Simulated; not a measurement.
# Sn2Li6, PBE: a self-consistent calculation at fixed positions

Program: an electronic-structure code (development build), plane waves with its own PAW datasets. The cell is a known structure type with other elements put in, then strained and with its atoms displaced. It was generated, and needn't be a real material.

## Input

Lengths are in Å, energies in eV and positions fractional. Keys for the starting density, mixing and convergence are left out.

```yaml
crystal:
  lattice:
    - [4.600327, -0.016102, -0.014136]
    - [-2.314108, 4.024563, 0.014767]
    - [-0.024985, 0.015713, 8.230837]
  atoms:
    - { symbol: Sn, position: [0.321716, 0.683229, 0.272504] }
    - { symbol: Sn, position: [0.61665, 0.314201, 0.776805] }
    - { symbol: Li, position: [0.024414, 0.028291, 0.25336] }
    - { symbol: Li, position: [0.956607, 0.032523, 0.773009] }
    - { symbol: Li, position: [0.406705, 0.669027, 0.565675] }
    - { symbol: Li, position: [0.620473, 0.356382, 0.09018] }
    - { symbol: Li, position: [0.362646, 0.711364, 0.903325] }
    - { symbol: Li, position: [0.659011, 0.381917, 0.406844] }
kpoints:
  mp_grid: { grid: [5, 5, 3], shift: [0.5, 0.0, 0.0] }
magnetization:
  spin_polarized: false
scf:
  occupations: { method: fermi_dirac }
  lower_state_search: "off"
hamiltonian:
  pseudopotentials: { kind: paw }
  xc: pbe
basis:
  ecutwfc: 420
```

## Result

- Free energy: -13278.1971 eV per cell, -1659.7746 eV per atom (its zero depends on the PAW datasets)
- Energy extrapolated to zero smearing: -13278.1308 eV per cell
- Valence electrons: 46
- k-points at the start of the run: 38
- Spin: not polarised

Electrons near each atom are the smooth valence density's integral over a sphere (radii in Å: Sn 1.40, Li 1.40). The spheres may overlap, only waves up to 11 Å⁻¹ are summed, and the values aren't ionic charges.

| Atom | Electrons |
|---|---|
| Sn 1 | 12.37 |
| Sn 2 | 12.36 |
| Li 3 | 2.79 |
| Li 4 | 2.82 |
| Li 5 | 2.76 |
| Li 6 | 2.71 |
| Li 7 | 2.72 |
| Li 8 | 2.71 |

Long-wave Fourier components of the smooth valence density, as its integral over the cell times exp(-iG·r), in electrons:

| h k l | d, Å | Re | Im |
|---|---|---|---|
| 0 0 1 | 8.231 | 0.45 | -0.41 |
| 0 0 2 | 4.115 | -19.8 | 7.50 |
| 0 1 0 | 4.016 | -8.38 | -0.07 |
| 1 -1 0 | 4.004 | -7.71 | -1.16 |
| 1 0 0 | 3.980 | -13.7 | -1.64 |
| 0 1 1 | 3.615 | 14.6 | -1.97 |
| 1 -1 -1 | 3.611 | -11.2 | -5.21 |
| 0 1 -1 | 3.604 | -12.8 | -3.90 |
| 1 -1 1 | 3.590 | 10.9 | -0.60 |
| 1 0 -1 | 3.588 | 12.2 | 4.82 |
| 1 0 1 | 3.578 | -12.7 | -1.08 |
| 1 -1 -2 | 2.880 | 2.78 | 3.40 |
| 0 1 2 | 2.880 | 0.63 | -0.12 |
| 0 1 -2 | 2.869 | 0.90 | 2.48 |

This state isn't known to be the ground state.
